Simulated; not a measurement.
# EuLi2Mg2, PBE +U: a self-consistent calculation at fixed positions

Program: an electronic-structure code (development build), plane waves with its own PAW datasets. The cell is a known structure type with other elements put in, then strained and with its atoms displaced. It was generated, and needn't be a real material.

## Input

Lengths are in Å, energies in eV and positions fractional. Keys for the starting density, mixing and convergence are left out.

```yaml
crystal:
  lattice:
    - [4.22322, 0.036173, 0.11211]
    - [-2.080283, 3.591172, -0.077192]
    - [0.184121, -0.040085, 6.956391]
  atoms:
    - { symbol: Eu, position: [0.053842, 0.037867, 0.986043] }
    - { symbol: Li, position: [0.745892, 0.321024, 0.239609] }
    - { symbol: Li, position: [0.337896, 0.630912, 0.769719] }
    - { symbol: Mg, position: [0.645006, 0.313966, 0.635598] }
    - { symbol: Mg, position: [0.405695, 0.775576, 0.38638] }
kpoints:
  mp_grid: { grid: [5, 5, 3], shift: [0.5, 0.5, 0.5] }
magnetization:
  spin_polarized: true
scf:
  occupations: { method: fermi_dirac, width: 0.0478 }
hamiltonian:
  pseudopotentials: { kind: paw }
  xc: pbe
  hubbard:
    projectors: atomic
    sites: [{ species: Eu, l: f, u: 4.93, j: 0.95 }]
basis:
  ecutwfc: 420
```

## Result

- Free energy: -13020.5984 eV per cell, -2604.1197 eV per atom (its zero depends on the PAW datasets)
- Energy extrapolated to zero smearing: -13020.5883 eV per cell
- Valence electrons: 43
- k-points at the start of the run: 38
- Spin: collinear
- Total spin moment of the cell: about 7.5 μB

Electrons near each atom are the smooth valence density's integral over a sphere (radii in Å: Eu 1.40, Li 1.40, Mg 1.40). The spheres may overlap, only waves up to 11 Å⁻¹ are summed, and the values aren't ionic charges. The spin moments are the program's own, from other spheres that don't overlap.

| Atom | Electrons | Spin moment, μB |
|---|---|---|
| Eu 1 | 14.92 | 6.82 |
| Li 2 | 2.88 | 0.02 |
| Li 3 | 2.96 | 0.05 |
| Mg 4 | 9.06 | 0.00 |
| Mg 5 | 9.01 | -0.01 |

Eigenvalues of the Hubbard occupation matrices (spin up; spin down):

- Eu 1 4f: 0.99 0.99 0.99 0.99 0.99 0.99 0.99; 0.00 0.00 0.00 0.00 0.00 0.00 0.00

Long-wave Fourier components of the smooth valence density, as its integral over the cell times exp(-iG·r), in electrons:

| h k l | d, Å | Re | Im |
|---|---|---|---|
| 0 0 1 | 6.949 | 2.40 | 2.21 |
| 1 0 0 | 3.670 | -1.60 | -1.66 |
| 1 -1 0 | 3.614 | -0.19 | -1.21 |
| 0 1 0 | 3.609 | 6.91 | -2.47 |
| 0 0 2 | 3.474 | 6.96 | 2.14 |
| 1 0 1 | 3.300 | 14.1 | -3.75 |
| 1 -1 1 | 3.276 | 22.1 | 2.01 |
| 0 1 -1 | 3.219 | 3.79 | -0.83 |
| 1 0 -1 | 3.193 | 20.2 | -4.68 |
| 0 1 1 | 3.187 | 17.5 | -5.84 |
| 1 -1 -1 | 3.141 | 10.2 | -3.32 |
| 1 0 2 | 2.575 | 18.3 | -4.45 |
| 1 -1 2 | 2.572 | -0.68 | 0.11 |
| 0 1 -2 | 2.518 | 22.5 | -4.69 |

This state isn't known to be the ground state.
